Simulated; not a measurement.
# Te9Zn9, a composed functional: a self-consistent calculation at fixed positions

Program: an electronic-structure code (development build), plane waves with its own PAW datasets. The cell is a slab in vacuum. It was generated, and needn't be a real material.

## Input

Lengths are in Å, energies in eV and positions fractional. Keys for the starting density, mixing and convergence are left out.

```yaml
crystal:
  lattice:
    - [4.296541, 0.0, 0.0]
    - [2.181436, 3.736569, 0.0]
    - [0.0, 0.0, 46.45682721]
  atoms:
    - { symbol: Te, position: [0.129706, 0.078459, 0.18296557] }
    - { symbol: Te, position: [0.428252, 0.515925, 0.25867398] }
    - { symbol: Te, position: [0.777823, 0.773561, 0.33729086] }
    - { symbol: Te, position: [0.150274, 0.135967, 0.40426955] }
    - { symbol: Te, position: [0.541052, 0.455229, 0.48937977] }
    - { symbol: Te, position: [0.859238, 0.800932, 0.56437342] }
    - { symbol: Te, position: [0.125535, 0.191193, 0.64155824] }
    - { symbol: Te, position: [0.50637, 0.510502, 0.72010945] }
    - { symbol: Te, position: [0.856583, 0.894567, 0.79461608] }
    - { symbol: Zn, position: [0.427608, 0.43942, 0.19680773] }
    - { symbol: Zn, position: [0.763865, 0.83659, 0.27559009] }
    - { symbol: Zn, position: [0.23674, 0.097233, 0.35124476] }
    - { symbol: Zn, position: [0.561877, 0.413987, 0.4269216] }
    - { symbol: Zn, position: [0.804974, 0.810508, 0.50633341] }
    - { symbol: Zn, position: [0.139286, 0.244815, 0.58635763] }
    - { symbol: Zn, position: [0.474217, 0.484207, 0.66592553] }
    - { symbol: Zn, position: [0.785337, 0.872132, 0.74221478] }
    - { symbol: Zn, position: [0.210455, 0.192685, 0.81703443] }
kpoints:
  mp_grid: { grid: [5, 5, 1], shift: [0.5, 0.0, 0.0] }
magnetization:
  spin_polarized: false
scf:
  occupations: { method: methfessel_paxton, width: 0.0455 }
  lower_state_search: "off"
hamiltonian:
  pseudopotentials: { kind: paw }
  xc:
    exchange: { pbe: { weight: 1.0, kappa: 0.489, mu: 0.1011 } }
    correlation: lda
efield:
  axis: 3
  dipole_correction: true
  amplitude: -0.018
basis:
  ecutwfc: 420
```

## Result

- Free energy: -92011.9499 eV per cell, -5111.7750 eV per atom (its zero depends on the PAW datasets)
- Energy extrapolated to zero smearing: -92011.9499 eV per cell
- Valence electrons: 252
- k-points at the start of the run: 13
- Spin: not polarised

Electrons near each atom are the smooth valence density's integral over a sphere (radii in Å: Te 1.40, Zn 1.40). The spheres may overlap, only waves up to 11 Å⁻¹ are summed, and the values aren't ionic charges.

| Atom | Electrons |
|---|---|
| Te 1 | 14.22 |
| Te 2 | 14.22 |
| Te 3 | 14.42 |
| Te 4 | 14.28 |
| Te 5 | 14.22 |
| Te 6 | 14.25 |
| Te 7 | 14.21 |
| Te 8 | 14.25 |
| Te 9 | 14.24 |
| Zn 10 | 11.31 |
| Zn 11 | 11.25 |
| Zn 12 | 11.74 |
| Zn 13 | 11.18 |
| Zn 14 | 11.34 |
| Zn 15 | 11.37 |
| Zn 16 | 11.25 |
| Zn 17 | 11.35 |
| Zn 18 | 11.09 |

Long-wave Fourier components of the smooth valence density, as its integral over the cell times exp(-iG·r), in electrons:

| h k l | d, Å | Re | Im |
|---|---|---|---|
| 0 0 1 | 46.457 | -94.8 | -2.70 |
| 0 0 2 | 23.228 | -57.7 | -0.40 |
| 0 0 3 | 15.486 | -7.68 | -1.76 |
| 0 0 4 | 11.614 | 19.1 | -0.43 |
| 0 0 5 | 9.291 | 28.8 | 8.83 |
| 0 0 6 | 7.743 | 11.9 | -4.73 |
| 0 0 7 | 6.637 | -16.1 | 0.94 |
| 0 0 8 | 5.807 | -15.2 | -5.68 |
| 0 0 9 | 5.162 | -22.0 | -3.08 |
| 0 0 10 | 4.646 | 10.9 | 10.1 |
| 0 0 11 | 4.223 | 29.6 | 1.34 |
| 0 0 12 | 3.871 | 55.6 | 6.19 |
| 1 1 0 | 3.739 | -2.37 | 5.84 |
| 0 1 0 | 3.737 | 2.22 | -6.02 |

This state isn't known to be the ground state.
